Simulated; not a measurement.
# Hf4Se4Si4, PBE: a self-consistent calculation at fixed positions

Program: an electronic-structure code (development build), plane waves with its own PAW datasets. The cell is a crystal's, with a point defect. It was generated, and needn't be a real material.

## Input

Lengths are in Å, energies in eV and positions fractional. Keys for the starting density, mixing and convergence are left out.

```yaml
crystal:
  lattice:
    - [7.200658, -0.168886, 0.241295]
    - [-0.084443, 3.542665, 0.087433]
    - [0.276526, 0.200397, 8.430701]
  atoms:
    - { symbol: Hf, position: [0.981897, 0.451188, 0.261513] }
    - { symbol: Hf, position: [0.481587, 0.540369, 0.249386] }
    - { symbol: Se, position: [0.242706, 0.991744, 0.7304] }
    - { symbol: Hf, position: [0.752305, 0.952919, 0.755341] }
    - { symbol: Si, position: [0.993928, 0.974378, 0.005516] }
    - { symbol: Si, position: [0.49585, 0.956828, 0.997193] }
    - { symbol: Si, position: [0.253018, 0.483769, 0.967943] }
    - { symbol: Si, position: [0.754001, 0.486544, 0.983454] }
    - { symbol: Se, position: [0.014257, 0.562639, 0.607897] }
    - { symbol: Hf, position: [0.474068, 0.463064, 0.627612] }
    - { symbol: Se, position: [0.253822, 0.039114, 0.393545] }
    - { symbol: Se, position: [0.720357, 0.994873, 0.363233] }
kpoints:
  mp_grid: { grid: [3, 5, 2], shift: [0.0, 0.0, 0.0] }
magnetization:
  spin_polarized: false
scf:
  occupations: { method: fermi_dirac, width: 0.023 }
  lower_state_search: "off"
hamiltonian:
  pseudopotentials: { kind: paw }
  xc: pbe
basis:
  ecutwfc: 420
```

## Result

- Free energy: -87306.8175 eV per cell, -7275.5681 eV per atom (its zero depends on the PAW datasets)
- Energy extrapolated to zero smearing: -87306.8093 eV per cell
- Valence electrons: 184
- k-points at the start of the run: 16
- Spin: not polarised

Electrons near each atom are the smooth valence density's integral over a sphere (radii in Å: Hf 1.40, Se 1.40, Si 1.40). The spheres may overlap, only waves up to 11 Å⁻¹ are summed, and the values aren't ionic charges.

| Atom | Electrons |
|---|---|
| Hf 1 | 23.99 |
| Hf 2 | 24.21 |
| Se 3 | 15.38 |
| Hf 4 | 24.23 |
| Si 5 | 3.54 |
| Si 6 | 3.63 |
| Si 7 | 3.43 |
| Si 8 | 3.69 |
| Se 9 | 15.17 |
| Hf 10 | 24.16 |
| Se 11 | 15.25 |
| Se 12 | 15.27 |

Long-wave Fourier components of the smooth valence density, as the integral over the cell of the density times exp(-iG·r), in electrons:

| h k l | d, Å | Re | Im |
|---|---|---|---|
| 0 0 1 | 8.409 | -39.5 | -2.15 |
| 1 0 0 | 7.182 | -10.9 | 3.78 |
| 1 0 1 | 5.654 | 1.34 | 3.79 |
| 1 0 -1 | 5.287 | 8.17 | 12.0 |
| 0 0 2 | 4.204 | -63.2 | -5.88 |
| 1 0 2 | 3.741 | -5.59 | -4.84 |
| 2 0 0 | 3.591 | 13.2 | 8.88 |
| 0 1 0 | 3.536 | -12.7 | 3.29 |
| 1 0 -2 | 3.525 | 11.4 | -19.3 |
| 2 0 1 | 3.387 | -2.25 | -31.7 |
| 0 1 1 | 3.321 | -3.19 | 31.2 |
| 1 -1 0 | 3.237 | 12.8 | 11.7 |
| 2 0 -1 | 3.224 | -8.34 | 30.6 |
| 0 1 -1 | 3.202 | 12.7 | -25.8 |

This state isn't known to be the ground state.
